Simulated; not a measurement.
# Ni3SePb2, r2SCAN: a self-consistent calculation at fixed positions

Program: an electronic-structure code (development build), plane waves with its own PAW datasets. The cell is a crystal's, with a point defect. It was generated, and needn't be a real material.

## Input

Lengths are in Å, energies in eV and positions fractional. Keys for the starting density, mixing and convergence are left out.

```yaml
crystal:
  lattice:
    - [2.903484, 4.952547, -0.009026]
    - [-2.806431, 4.896513, -0.040524]
    - [-0.005646, -3.307274, 4.773973]
  atoms:
    - { symbol: Ni, position: [0.021312, 0.981129, 0.549373] }
    - { symbol: Ni, position: [0.478748, 0.002356, 0.490014] }
    - { symbol: Ni, position: [0.967017, 0.494876, 0.490882] }
    - { symbol: Se, position: [0.704076, 0.734609, 0.18399] }
    - { symbol: Pb, position: [0.511575, 0.484358, 0.495808] }
    - { symbol: Pb, position: [0.984013, 0.003764, 0.990191] }
kpoints:
  mp_grid: { grid: [4, 4, 4], shift: [0.0, 0.0, 0.0] }
magnetization:
  spin_polarized: false
scf:
  occupations: { method: fermi_dirac, width: 0.0285 }
  lower_state_search: "off"
hamiltonian:
  pseudopotentials: { kind: paw }
  xc: r2scan
basis:
  ecutwfc: 500
```

## Result

- Free energy: -46854.2526 eV per cell, -7809.0421 eV per atom (its zero depends on the PAW datasets)
- Energy extrapolated to zero smearing: -46854.2436 eV per cell
- Valence electrons: 98
- k-points at the start of the run: 36
- Spin: not polarised

Electrons near each atom are the smooth valence density's integral over a sphere (radii in Å: Ni 1.38, Se 1.40, Pb 1.40). The spheres may overlap, only waves up to 11 Å⁻¹ are summed, and the values aren't ionic charges.

| Atom | Electrons |
|---|---|
| Ni 1 | 17.45 |
| Ni 2 | 17.58 |
| Ni 3 | 17.55 |
| Se 4 | 15.30 |
| Pb 5 | 11.96 |
| Pb 6 | 11.94 |

Long-wave Fourier components of the smooth valence density, as its integral over the cell times exp(-iG·r), in electrons:

| h k l | d, Å | Re | Im |
|---|---|---|---|
| 0 0 1 | 4.757 | -41.7 | -8.97 |
| 1 0 0 | 4.710 | 11.8 | 13.7 |
| 1 1 -1 | 4.669 | 15.9 | -14.1 |
| 0 1 0 | 4.611 | 14.5 | 13.1 |
| 1 0 -1 | 4.076 | -8.46 | -2.86 |
| 0 1 -1 | 4.066 | -6.87 | -1.69 |
| 1 1 0 | 4.033 | -7.44 | -9.54 |
| 1 0 1 | 2.907 | 10.6 | 12.6 |
| 1 1 -2 | 2.903 | 8.32 | 1.05 |
| 2 1 -1 | 2.870 | 10.4 | 3.46 |
| 0 1 1 | 2.864 | 10.2 | 9.37 |
| 1 -1 0 | 2.854 | 10.9 | -5.92 |
| 1 2 -1 | 2.822 | 12.5 | -6.29 |
| 0 1 -2 | 2.482 | 2.39 | -0.58 |

This state isn't known to be the ground state.
